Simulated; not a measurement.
# SiSc2C2, r2SCAN: a self-consistent calculation at fixed positions

Program: an electronic-structure code (development build), plane waves with its own PAW datasets. The cell is a known structure type with other elements put in, then strained and with its atoms displaced. It was generated, and needn't be a real material.

## Input

Lengths are in Å, energies in eV and positions fractional. Keys for the starting density, mixing and convergence are left out.

```yaml
crystal:
  lattice:
    - [0.050685, 3.462184, 0.009632]
    - [3.380272, 0.050685, -0.075941]
    - [1.837341, 1.740978, -6.061468]
  atoms:
    - { symbol: Si, position: [0.971253, 0.978209, 0.027793] }
    - { symbol: Sc, position: [0.340239, 0.319401, 0.315653] }
    - { symbol: Sc, position: [0.634516, 0.615155, 0.715021] }
    - { symbol: C, position: [0.1476, 0.095412, 0.708294] }
    - { symbol: C, position: [0.817921, 0.901313, 0.269519] }
kpoints:
  mp_grid: { grid: [5, 6, 3], shift: [0.0, 0.5, 0.0] }
magnetization:
  spin_polarized: false
scf:
  occupations: { method: fermi_dirac }
  lower_state_search: "off"
hamiltonian:
  pseudopotentials: { kind: paw }
  xc: r2scan
basis:
  ecutwfc: 500
```

## Result

- Free energy: -5423.9609 eV per cell, -1084.7922 eV per atom (its zero depends on the PAW datasets)
- Energy extrapolated to zero smearing: -5423.9443 eV per cell
- Valence electrons: 34
- k-points at the start of the run: 45
- Spin: not polarised

Electrons near each atom are the smooth valence density's integral over a sphere (radii in Å: Si 1.40, Sc 1.40, C 1.06). The spheres may overlap, only waves up to 11 Å⁻¹ are summed, and the values aren't ionic charges.

| Atom | Electrons |
|---|---|
| Si 1 | 4.66 |
| Sc 2 | 9.65 |
| Sc 3 | 9.56 |
| C 4 | 3.77 |
| C 5 | 4.22 |

Long-wave Fourier components of the smooth valence density, as its integral over the cell times exp(-iG·r), in electrons:

| h k l | d, Å | Re | Im |
|---|---|---|---|
| 0 0 1 | 6.024 | -4.30 | -0.04 |
| 1 0 0 | 3.332 | -4.13 | -0.04 |
| 1 0 1 | 3.321 | -2.39 | 0.83 |
| 0 1 1 | 3.288 | -4.27 | -0.81 |
| 0 1 0 | 3.216 | -2.18 | -1.38 |
| 0 0 2 | 3.012 | -13.7 | 0.88 |
| 0 1 2 | 2.641 | 7.22 | -0.71 |
| 1 0 -1 | 2.630 | 6.97 | 1.99 |
| 1 0 2 | 2.614 | 7.95 | -2.27 |
| 0 1 -1 | 2.532 | 7.40 | 3.52 |
| 1 1 1 | 2.454 | 14.4 | 2.72 |
| 1 -1 0 | 2.382 | 13.6 | -0.82 |
| 1 1 2 | 2.294 | -3.92 | -0.76 |
| 1 1 0 | 2.252 | -2.51 | -0.49 |

This state isn't known to be the ground state.
